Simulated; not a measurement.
# Si2ErPd2, PBE: a self-consistent calculation at fixed positions

Program: an electronic-structure code (development build), plane waves with its own PAW datasets. The cell is strained, with displaced atoms. It was generated, and needn't be a real material.

## Input

Lengths are in Å, energies in eV and positions fractional. Keys for the starting density, mixing and convergence are left out.

```yaml
crystal:
  lattice:
    - [-0.070893, 4.146916, 0.050123]
    - [4.14924, -0.070893, -0.03682]
    - [2.083729, 1.977358, -4.993758]
  atoms:
    - { symbol: Si, position: [0.335491, 0.384289, 0.277757] }
    - { symbol: Si, position: [0.64792, 0.59937, 0.784876] }
    - { symbol: Er, position: [0.001621, 0.091239, 0.962123] }
    - { symbol: Pd, position: [0.735378, 0.241847, 0.515624] }
    - { symbol: Pd, position: [0.198194, 0.741372, 0.503451] }
kpoints:
  mp_grid: { grid: [5, 5, 4], shift: [0.0, 0.0, 0.0] }
magnetization:
  spin_polarized: true
scf:
  occupations: { method: gaussian, width: 0.0134 }
hamiltonian:
  pseudopotentials: { kind: paw }
  xc: pbe
basis:
  ecutwfc: 420
```

## Result

- Free energy: -27307.8317 eV per cell, -5461.5663 eV per atom (its zero depends on the PAW datasets)
- Energy extrapolated to zero smearing: -27307.8314 eV per cell
- Valence electrons: 66
- k-points at the start of the run: 51
- Spin: collinear
- Total spin moment of the cell: about 2.5 μB

Electrons near each atom are the smooth valence density's integral over a sphere (radii in Å: Si 1.40, Er 1.40, Pd 1.40). The spheres may overlap, only waves up to 11 Å⁻¹ are summed, and the values aren't ionic charges. The spin moments are the program's own, from other spheres that don't overlap.

| Atom | Electrons | Spin moment, μB |
|---|---|---|
| Si 1 | 3.80 | -0.01 |
| Si 2 | 3.79 | -0.01 |
| Er 3 | 19.95 | 2.58 |
| Pd 4 | 17.61 | -0.01 |
| Pd 5 | 17.70 | -0.01 |

Long-wave Fourier components of the smooth valence density, as the integral over the cell of the density times exp(-iG·r), in electrons:

| h k l | d, Å | Re | Im |
|---|---|---|---|
| 0 0 1 | 4.999 | -12.4 | 6.16 |
| 1 0 0 | 3.861 | 17.7 | 0.41 |
| 0 1 1 | 3.854 | 14.4 | -5.18 |
| 0 1 0 | 3.807 | 10.9 | -9.15 |
| 1 0 1 | 3.797 | 8.85 | 3.55 |
| 1 -1 0 | 2.982 | -8.61 | 4.10 |
| 1 1 1 | 2.883 | -6.73 | -9.44 |
| 1 0 -1 | 2.628 | 12.2 | -3.42 |
| 0 1 2 | 2.620 | 12.4 | -1.50 |
| 1 -1 -1 | 2.595 | 31.8 | 8.45 |
| 0 1 -1 | 2.576 | 8.86 | -9.32 |
| 1 0 2 | 2.567 | 15.9 | 5.93 |
| 1 -1 1 | 2.529 | 28.8 | 10.9 |
| 1 1 0 | 2.502 | 29.3 | -1.89 |

This state isn't known to be the ground state. An open f shell has many self-consistent states, and a run often ends in a higher one.
